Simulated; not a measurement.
# La4Pb2Pd4, PBE: a self-consistent calculation at fixed positions

Program: an electronic-structure code (development build), plane waves with its own PAW datasets. The cell is a known structure type with other elements put in, then strained and with its atoms displaced. It was generated, and needn't be a real material.

## Input

Lengths are in Å, energies in eV and positions fractional. Keys for the starting density, mixing and convergence are left out.

```yaml
crystal:
  lattice:
    - [7.863077, -0.046576, 0.112021]
    - [-0.046576, 7.885731, -0.038172]
    - [0.052625, -0.017932, 3.669948]
  atoms:
    - { symbol: La, position: [0.163097, 0.656674, 0.501198] }
    - { symbol: La, position: [0.328478, 0.146417, 0.453317] }
    - { symbol: La, position: [0.824718, 0.32903, 0.452552] }
    - { symbol: La, position: [0.670751, 0.831635, 0.500089] }
    - { symbol: Pb, position: [0.005905, 0.998233, 0.969617] }
    - { symbol: Pb, position: [0.506211, 0.527269, 0.035501] }
    - { symbol: Pd, position: [0.380443, 0.877608, 0.051514] }
    - { symbol: Pd, position: [0.104302, 0.387386, 0.038307] }
    - { symbol: Pd, position: [0.626033, 0.119358, 0.990489] }
    - { symbol: Pd, position: [0.897256, 0.65021, 0.009434] }
kpoints:
  mp_grid: { grid: [3, 3, 5], shift: [0.0, 0.5, 0.5] }
magnetization:
  spin_polarized: false
scf:
  occupations: { method: fermi_dirac }
  lower_state_search: "off"
hamiltonian:
  pseudopotentials: { kind: paw }
  xc: pbe
basis:
  ecutwfc: 420
```

## Result

- Free energy: -76710.7725 eV per cell, -7671.0772 eV per atom (its zero depends on the PAW datasets)
- Energy extrapolated to zero smearing: -76710.6742 eV per cell
- Valence electrons: 144
- k-points at the start of the run: 23
- Spin: not polarised

Electrons near each atom are the smooth valence density's integral over a sphere (radii in Å: La 1.40, Pb 1.40, Pd 1.40). The spheres may overlap, only waves up to 11 Å⁻¹ are summed, and the values aren't ionic charges.

| Atom | Electrons |
|---|---|
| La 1 | 8.45 |
| La 2 | 8.39 |
| La 3 | 8.38 |
| La 4 | 8.40 |
| Pb 5 | 12.16 |
| Pb 6 | 12.14 |
| Pd 7 | 17.55 |
| Pd 8 | 17.50 |
| Pd 9 | 17.48 |
| Pd 10 | 17.53 |

Long-wave Fourier components of the smooth valence density, as its integral over the cell times exp(-iG·r), in electrons:

| h k l | d, Å | Re | Im |
|---|---|---|---|
| 0 1 0 | 7.885 | 2.55 | 5.50 |
| 1 0 0 | 7.860 | 2.86 | 0.71 |
| 1 -1 0 | 5.599 | -20.1 | 1.17 |
| 1 1 0 | 5.535 | -17.3 | 0.70 |
| 0 2 0 | 3.942 | 7.69 | -3.58 |
| 2 0 0 | 3.930 | 14.5 | -2.11 |
| 0 0 1 | 3.669 | 48.9 | -10.9 |
| 1 -2 0 | 3.541 | -20.0 | -8.09 |
| 2 -1 0 | 3.534 | 17.2 | -0.46 |
| 1 2 0 | 3.508 | 15.0 | -2.51 |
| 2 1 0 | 3.501 | -26.0 | 6.61 |
| 1 0 1 | 3.361 | -2.35 | 3.69 |
| 0 1 -1 | 3.338 | 1.10 | -0.69 |
| 0 1 1 | 3.314 | 0.89 | 6.50 |

This state isn't known to be the ground state.
